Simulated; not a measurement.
# Sc4Pt6Si4, PBEsol: a self-consistent calculation at fixed positions

Program: an electronic-structure code (development build), plane waves with its own PAW datasets. The cell is strained, with displaced atoms. It was generated, and needn't be a real material.

## Input

Lengths are in Å, energies in eV and positions fractional. Keys for the starting density, mixing and convergence are left out.

```yaml
crystal:
  lattice:
    - [6.321247, -0.005255, 0.034371]
    - [-0.007185, 8.682704, -0.128306]
    - [0.021831, -0.059604, 4.11991]
  atoms:
    - { symbol: Sc, position: [0.356675, 0.157873, 0.041413] }
    - { symbol: Sc, position: [0.630064, 0.789077, 0.95342] }
    - { symbol: Sc, position: [0.881246, 0.307184, 0.941609] }
    - { symbol: Sc, position: [0.088382, 0.649505, 0.976967] }
    - { symbol: Pt, position: [0.16057, 0.432917, 0.44729] }
    - { symbol: Pt, position: [0.843344, 0.6024, 0.459986] }
    - { symbol: Pt, position: [0.667014, 0.116842, 0.51094] }
    - { symbol: Pt, position: [0.28523, 0.873266, 0.489532] }
    - { symbol: Pt, position: [0.958379, 0.006126, 0.02428] }
    - { symbol: Pt, position: [0.463357, 0.482402, 0.010757] }
    - { symbol: Si, position: [0.12985, 0.156504, 0.531819] }
    - { symbol: Si, position: [0.904153, 0.838908, 0.504425] }
    - { symbol: Si, position: [0.541476, 0.360229, 0.49494] }
    - { symbol: Si, position: [0.447549, 0.652899, 0.512918] }
kpoints:
  mp_grid: { grid: [3, 2, 5], shift: [0.0, 0.0, 0.5] }
magnetization:
  spin_polarized: false
scf:
  occupations: { method: fermi_dirac, width: 0.0544 }
  lower_state_search: "off"
hamiltonian:
  pseudopotentials: { kind: paw }
  xc: pbesol
basis:
  ecutwfc: 420
```

## Result

- Free energy: -85246.5414 eV per cell, -6089.0387 eV per atom (its zero depends on the PAW datasets)
- Energy extrapolated to zero smearing: -85246.5180 eV per cell
- Valence electrons: 168
- k-points at the start of the run: 16
- Spin: not polarised

Electrons near each atom are the smooth valence density's integral over a sphere (radii in Å: Sc 1.40, Pt 1.40, Si 1.40). The spheres may overlap, only waves up to 11 Å⁻¹ are summed, and the values aren't ionic charges.

| Atom | Electrons |
|---|---|
| Sc 1 | 9.77 |
| Sc 2 | 9.78 |
| Sc 3 | 9.65 |
| Sc 4 | 9.81 |
| Pt 5 | 17.35 |
| Pt 6 | 17.52 |
| Pt 7 | 17.09 |
| Pt 8 | 17.20 |
| Pt 9 | 17.13 |
| Pt 10 | 17.36 |
| Si 11 | 3.68 |
| Si 12 | 4.31 |
| Si 13 | 4.11 |
| Si 14 | 4.18 |

Long-wave Fourier components of the smooth valence density, as its integral over the cell times exp(-iG·r), in electrons:

| h k l | d, Å | Re | Im |
|---|---|---|---|
| 0 1 0 | 8.680 | -6.42 | 1.72 |
| 1 0 0 | 6.321 | 7.17 | -1.25 |
| 1 -1 0 | 5.113 | -0.87 | 2.15 |
| 1 1 0 | 5.106 | 3.12 | 10.9 |
| 0 2 0 | 4.340 | 19.7 | -6.99 |
| 0 0 1 | 4.118 | -3.89 | -5.93 |
| 0 1 -1 | 3.764 | 2.37 | -8.28 |
| 0 1 1 | 3.679 | 0.84 | -1.39 |
| 1 -2 0 | 3.580 | -18.3 | -4.84 |
| 1 2 0 | 3.575 | 30.5 | -9.40 |
| 1 0 1 | 3.468 | -7.53 | -0.13 |
| 1 0 -1 | 3.434 | 4.35 | 4.69 |
| 1 -1 1 | 3.249 | 31.4 | 3.05 |
| 1 1 -1 | 3.219 | 18.1 | -3.29 |

This state isn't known to be the ground state.
